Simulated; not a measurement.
# B8Fe4H8, PBE: a self-consistent calculation at fixed positions

Program: an electronic-structure code (development build), plane waves with its own PAW datasets. The cell is a slab in vacuum. It was generated, and needn't be a real material.

## Input

Lengths are in Å, energies in eV and positions fractional. Keys for the starting density, mixing and convergence are left out.

```yaml
crystal:
  lattice:
    - [2.706003, 0.0, 0.0]
    - [-0.009413, -4.861527, 0.0]
    - [0.0, 0.0, 17.400172]
  atoms:
    - { symbol: B, position: [0.03217, 0.908524, 0.183671] }
    - { symbol: B, position: [0.088685, 0.884781, 0.455263] }
    - { symbol: B, position: [0.972859, 0.391071, 0.102629] }
    - { symbol: B, position: [0.936292, 0.387538, 0.379342] }
    - { symbol: B, position: [0.01241, 0.117627, 0.233151] }
    - { symbol: B, position: [0.000831, 0.09529, 0.52179] }
    - { symbol: B, position: [0.991555, 0.575651, 0.038023] }
    - { symbol: B, position: [0.085635, 0.612434, 0.310971] }
    - { symbol: Fe, position: [0.019789, 0.036354, 0.065512] }
    - { symbol: Fe, position: [0.985552, 0.017459, 0.356431] }
    - { symbol: Fe, position: [0.039375, 0.472822, 0.227048] }
    - { symbol: Fe, position: [0.994631, 0.509046, 0.47373] }
    - { symbol: H, position: [0.514984, 0.685154, 0.115499] }
    - { symbol: H, position: [0.441989, 0.696743, 0.404946] }
    - { symbol: H, position: [0.461636, 0.191236, 0.164321] }
    - { symbol: H, position: [0.48185, 0.162561, 0.431089] }
    - { symbol: H, position: [0.452154, 0.315536, 0.027016] }
    - { symbol: H, position: [0.573929, 0.346243, 0.305957] }
    - { symbol: H, position: [0.508943, 0.792674, 0.262366] }
    - { symbol: H, position: [0.569196, 0.813863, 0.533742] }
kpoints:
  mp_grid: { grid: [7, 4, 1], shift: [0.5, 0.0, 0.0] }
magnetization:
  spin_polarized: false
scf:
  occupations: { method: fermi_dirac }
  lower_state_search: "off"
hamiltonian:
  pseudopotentials: { kind: paw }
  xc: pbe
basis:
  ecutwfc: 420
```

## Result

- Free energy: -19268.1090 eV per cell, -963.4054 eV per atom (its zero depends on the PAW datasets)
- Energy extrapolated to zero smearing: -19267.9319 eV per cell
- Valence electrons: 96
- k-points at the start of the run: 15
- Spin: not polarised

Electrons near each atom are the smooth valence density's integral over a sphere (radii in Å: B 1.15, Fe 1.40, H 0.66). The spheres may overlap, only waves up to 11 Å⁻¹ are summed, and the values aren't ionic charges.

| Atom | Electrons |
|---|---|
| B 1 | 3.26 |
| B 2 | 3.49 |
| B 3 | 3.37 |
| B 4 | 3.56 |
| B 5 | 3.77 |
| B 6 | 2.69 |
| B 7 | 2.87 |
| B 8 | 3.74 |
| Fe 9 | 15.90 |
| Fe 10 | 16.49 |
| Fe 11 | 16.91 |
| Fe 12 | 16.34 |
| H 13 | 0.49 |
| H 14 | 0.59 |
| H 15 | 0.53 |
| H 16 | 0.55 |
| H 17 | 0.57 |
| H 18 | 0.58 |
| H 19 | 0.54 |
| H 20 | 0.53 |

Long-wave Fourier components of the smooth valence density, as its integral over the cell times exp(-iG·r), in electrons:

| h k l | d, Å | Re | Im |
|---|---|---|---|
| 0 0 1 | 17.400 | -11.8 | -54.4 |
| 0 0 2 | 8.700 | 9.10 | 3.04 |
| 0 0 3 | 5.800 | -3.46 | -17.0 |
| 0 1 0 | 4.862 | -0.43 | -6.55 |
| 0 1 1 | 4.682 | 6.04 | -3.09 |
| 0 1 -1 | 4.682 | 15.8 | -4.02 |
| 0 0 4 | 4.350 | 10.7 | -4.94 |
| 0 1 2 | 4.244 | 2.70 | 2.50 |
| 0 1 -2 | 4.244 | 7.50 | 0.13 |
| 0 1 3 | 3.726 | 22.7 | -19.7 |
| 0 1 -3 | 3.726 | 25.3 | 16.0 |
| 0 0 5 | 3.480 | -4.16 | -18.6 |
| 0 1 4 | 3.242 | -29.4 | -23.8 |
| 0 1 -4 | 3.242 | -23.9 | 25.9 |

This state isn't known to be the ground state.
